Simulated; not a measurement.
# U2B2N2, PBE: a self-consistent calculation at fixed positions

Program: an electronic-structure code (development build), plane waves with its own PAW datasets. The cell matches entry 1511244 of the Crystallography Open Database, at 1.043 times its volume per atom. It carries a charge of -1 e.

## Input

Lengths are in Å, energies in eV and positions fractional. Keys for the starting density, mixing and convergence are left out.

```yaml
crystal:
  lattice:
    - [3.635679, 0.0, 0.0]
    - [1.81784, -5.997081, 0.0]
    - [0.0, 0.0, -3.372316]
  atoms:
    - { symbol: U, position: [0.1386, 0.7228, 0.75] }
    - { symbol: U, position: [0.8614, 0.2772, 0.25] }
    - { symbol: B, position: [0.4624, 0.0752, 0.75] }
    - { symbol: B, position: [0.5376, 0.9248, 0.25] }
    - { symbol: "N", position: [0.3357, 0.3286, 0.75] }
    - { symbol: "N", position: [0.6643, 0.6714, 0.25] }
kpoints:
  mp_grid: { grid: [5, 3, 5], shift: [0.5, 0.0, 0.5] }
magnetization:
  spin_polarized: false
scf:
  occupations: { method: fermi_dirac }
  lower_state_search: "off"
hamiltonian:
  pseudopotentials: { kind: paw }
  xc: pbe
total_charge: -1
basis:
  ecutwfc: 420
```

## Result

- Free energy: -29249.1625 eV per cell, -4874.8604 eV per atom (its zero depends on the PAW datasets)
- Energy extrapolated to zero smearing: -29249.0164 eV per cell
- Valence electrons: 45
- k-points at the start of the run: 24
- Spin: not polarised

Electrons near each atom are the smooth valence density's integral over a sphere (radii in Å: U 1.40, B 1.15, N 1.02). The spheres may overlap, only waves up to 11 Å⁻¹ are summed, and the values aren't ionic charges.

| Atom | Electrons |
|---|---|
| U 1 | 11.22 |
| U 2 | 11.22 |
| B 3 | 3.47 |
| B 4 | 3.47 |
| N 5 | 5.13 |
| N 6 | 5.13 |

Long-wave Fourier components of the smooth valence density, as the integral over the cell of the density times exp(-iG·r), in electrons:

| h k l | d, Å | Re | Im |
|---|---|---|---|
| 0 1 0 | 5.997 | -3.52 | 0.00 |
| 1 0 0 | 3.479 | 1.80 | 0.00 |
| 1 1 0 | 3.479 | 1.80 | 0.00 |
| 0 2 0 | 2.998 | -12.2 | 0.00 |
| 0 1 1 | 2.939 | -3.36 | 0.00 |
| 0 1 -1 | 2.939 | 3.36 | 0.00 |
| 1 2 0 | 2.690 | -3.30 | 0.00 |
| 1 -1 0 | 2.690 | -3.30 | 0.00 |
| 1 0 1 | 2.421 | 10.5 | 0.00 |
| 1 0 -1 | 2.421 | -10.5 | 0.00 |
| 1 1 1 | 2.421 | -10.5 | 0.00 |
| 1 1 -1 | 2.421 | 10.5 | 0.00 |
| 0 2 1 | 2.241 | -1.08 | 0.00 |
| 0 2 -1 | 2.241 | 1.08 | 0.00 |

This state isn't known to be the ground state.
